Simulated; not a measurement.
# Ca2Cu2O2S2, BLYP: a self-consistent calculation at fixed positions

Program: an electronic-structure code (development build), plane waves with its own PAW datasets. The cell is a known structure type with other elements put in, then strained and with its atoms displaced. It was generated, and needn't be a real material.

## Input

Lengths are in Å, energies in eV and positions fractional. Keys for the starting density, mixing and convergence are left out.

```yaml
crystal:
  lattice:
    - [3.841276, 0.095981, 0.024144]
    - [0.095981, 3.840043, -0.079797]
    - [0.051915, -0.171586, 8.189147]
  atoms:
    - { symbol: Ca, position: [0.262537, 0.246672, 0.150513] }
    - { symbol: Ca, position: [0.741349, 0.74949, 0.844124] }
    - { symbol: Cu, position: [0.254735, 0.733058, 0.506763] }
    - { symbol: Cu, position: [0.775312, 0.266624, 0.510121] }
    - { symbol: O, position: [0.242037, 0.759338, 0.011153] }
    - { symbol: O, position: [0.721397, 0.24965, 0.012997] }
    - { symbol: S, position: [0.281195, 0.278197, 0.660807] }
    - { symbol: S, position: [0.753649, 0.711583, 0.322624] }
kpoints:
  mp_grid: { grid: [5, 5, 3], shift: [0.5, 0.5, 0.5] }
magnetization:
  spin_polarized: false
scf:
  occupations: { method: methfessel_paxton, width: 0.0197 }
  lower_state_search: "off"
hamiltonian:
  pseudopotentials: { kind: paw }
  xc: blyp
basis:
  ecutwfc: 420
```

## Result

- Free energy: -19870.6339 eV per cell, -2483.8292 eV per atom (its zero depends on the PAW datasets)
- Energy extrapolated to zero smearing: -19870.6337 eV per cell
- Valence electrons: 82
- k-points at the start of the run: 38
- Spin: not polarised

Electrons near each atom are the smooth valence density's integral over a sphere (radii in Å: Ca 1.40, Cu 1.40, O 0.95, S 1.32). The spheres may overlap, only waves up to 11 Å⁻¹ are summed, and the values aren't ionic charges.

| Atom | Electrons |
|---|---|
| Ca 1 | 8.81 |
| Ca 2 | 8.55 |
| Cu 3 | 18.82 |
| Cu 4 | 18.83 |
| O 5 | 5.56 |
| O 6 | 5.57 |
| S 7 | 5.56 |
| S 8 | 5.36 |

Long-wave Fourier components of the smooth valence density, as its integral over the cell times exp(-iG·r), in electrons:

| h k l | d, Å | Re | Im |
|---|---|---|---|
| 0 0 1 | 8.183 | -19.5 | 0.90 |
| 0 0 2 | 4.092 | 33.9 | -5.67 |
| 1 0 0 | 3.837 | -0.14 | -0.25 |
| 0 1 0 | 3.834 | -4.50 | -0.12 |
| 0 1 -1 | 3.529 | 8.83 | 0.19 |
| 1 0 1 | 3.494 | -7.72 | -0.14 |
| 1 0 -1 | 3.456 | 2.14 | 0.49 |
| 0 1 1 | 3.417 | -0.26 | -0.04 |
| 0 1 -2 | 2.858 | 12.7 | -0.73 |
| 1 0 2 | 2.819 | -11.7 | -0.63 |
| 1 1 0 | 2.783 | 21.1 | -1.49 |
| 1 0 -2 | 2.779 | 14.8 | -1.47 |
| 0 1 2 | 2.740 | -16.4 | -0.52 |
| 0 0 3 | 2.728 | -25.1 | 2.73 |

This state isn't known to be the ground state.
